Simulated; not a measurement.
# Zr8O16, PBE +U: a self-consistent calculation at fixed positions

Program: an electronic-structure code (development build), plane waves with its own PAW datasets. The cell is a crystal's, with a point defect. It was generated, and needn't be a real material.

## Input

Lengths are in Å, energies in eV and positions fractional. Keys for the starting density, mixing and convergence are left out.

```yaml
crystal:
  lattice:
    - [0.0, 5.05842257, 5.05842257]
    - [5.05842257, 0.0, 5.05842257]
    - [5.05842257, 5.05842257, 0.0]
  atoms:
    - { symbol: Zr, position: [0.007055596, 0.007055596, 0.007055596] }
    - { symbol: Zr, position: [0.007055596, 0.007055596, 0.478833212] }
    - { symbol: Zr, position: [0.007055596, 0.478833212, 0.007055596] }
    - { symbol: Zr, position: [0.0, 0.5, 0.5] }
    - { symbol: Zr, position: [0.478833212, 0.007055596, 0.007055596] }
    - { symbol: Zr, position: [0.5, 0.0, 0.5] }
    - { symbol: Zr, position: [0.5, 0.5, 0.0] }
    - { symbol: Zr, position: [0.5, 0.5, 0.5] }
    - { symbol: O, position: [0.125, 0.125, 0.125] }
    - { symbol: O, position: [0.125, 0.125, 0.625] }
    - { symbol: O, position: [0.125, 0.625, 0.125] }
    - { symbol: O, position: [0.125, 0.625, 0.625] }
    - { symbol: O, position: [0.625, 0.125, 0.125] }
    - { symbol: O, position: [0.625, 0.125, 0.625] }
    - { symbol: O, position: [0.625, 0.625, 0.125] }
    - { symbol: O, position: [0.625, 0.625, 0.625] }
    - { symbol: O, position: [0.375, 0.375, 0.375] }
    - { symbol: O, position: [0.375, 0.375, 0.875] }
    - { symbol: O, position: [0.375, 0.875, 0.375] }
    - { symbol: O, position: [0.375, 0.875, 0.875] }
    - { symbol: O, position: [0.875, 0.375, 0.375] }
    - { symbol: O, position: [0.875, 0.375, 0.875] }
    - { symbol: O, position: [0.875, 0.875, 0.375] }
    - { symbol: O, position: [0.875, 0.875, 0.875], spin: 1.0 }
kpoints:
  mp_grid: { grid: [3, 3, 3], shift: [0.0, 0.0, 0.0] }
magnetization:
  spin_polarized: true
scf:
  occupations: { method: fermi_dirac, width: 0.0143 }
hamiltonian:
  pseudopotentials: { kind: paw }
  xc: pbe
  hubbard:
    projectors: all-electron-ortho-atomic
    sites: [{ species: O, l: p, u_eff: 5.06 }]
basis:
  ecutwfc: 420
total_charge: 1
```

## Result

- Free energy: -42568.2977 eV per cell, -1773.6791 eV per atom (its zero depends on the PAW datasets)
- Energy extrapolated to zero smearing: -42568.2977 eV per cell
- Valence electrons: 191
- k-points at the start of the run: 14 (the crystal's symmetry wasn't imposed)
- Spin: collinear
- Total spin moment of the cell: about 1.1 μB

Electrons near each atom are the smooth valence density's integral over a sphere (radii in Å: Zr 1.40, O 0.95). The spheres may overlap, only waves up to 11 Å⁻¹ are summed, and the values aren't ionic charges. The spin moments are the program's own, from other spheres that don't overlap.

| Atom | Electrons | Spin moment, μB |
|---|---|---|
| Zr 1 | 10.14 | -0.01 |
| Zr 2 | 10.14 | -0.01 |
| Zr 3 | 10.13 | 0.00 |
| Zr 4 | 10.08 | 0.00 |
| Zr 5 | 10.14 | -0.01 |
| Zr 6 | 10.07 | 0.00 |
| Zr 7 | 10.08 | 0.00 |
| Zr 8 | 10.08 | 0.00 |
| O 9 | 6.00 | 0.01 |
| O 10 | 5.85 | 0.04 |
| O 11 | 5.85 | 0.03 |
| O 12 | 5.85 | 0.03 |
| O 13 | 5.85 | 0.04 |
| O 14 | 5.85 | 0.04 |
| O 15 | 5.85 | 0.03 |
| O 16 | 5.87 | 0.00 |
| O 17 | 5.87 | 0.03 |
| O 18 | 5.89 | 0.00 |
| O 19 | 5.89 | 0.00 |
| O 20 | 5.89 | 0.00 |
| O 21 | 5.89 | 0.00 |
| O 22 | 5.89 | 0.00 |
| O 23 | 5.89 | 0.00 |
| O 24 | 5.59 | 0.72 |

Long-wave Fourier components of the smooth valence density, as its integral over the cell times exp(-iG·r), in electrons:

| h k l | d, Å | Re | Im |
|---|---|---|---|
| 0 0 1 | 5.841 | -0.11 | -2.53 |
| 0 1 0 | 5.841 | -0.09 | -2.51 |
| 1 0 0 | 5.841 | -0.11 | -2.53 |
| 1 1 1 | 5.841 | 0.11 | -2.53 |
| 0 1 1 | 5.058 | 0.00 | -3.16 |
| 1 0 1 | 5.058 | 0.00 | -3.16 |
| 1 1 0 | 5.058 | 0.00 | -3.16 |
| 0 1 -1 | 3.577 | 0.03 | 0.00 |
| 1 0 -1 | 3.577 | -0.07 | 0.00 |
| 1 1 2 | 3.577 | 0.07 | 0.00 |
| 1 2 1 | 3.577 | -0.03 | 0.00 |
| 1 -1 0 | 3.577 | 0.03 | 0.00 |
| 2 1 1 | 3.577 | 0.07 | 0.00 |
| 0 1 2 | 3.050 | -0.04 | -0.70 |

This state isn't known to be the ground state.
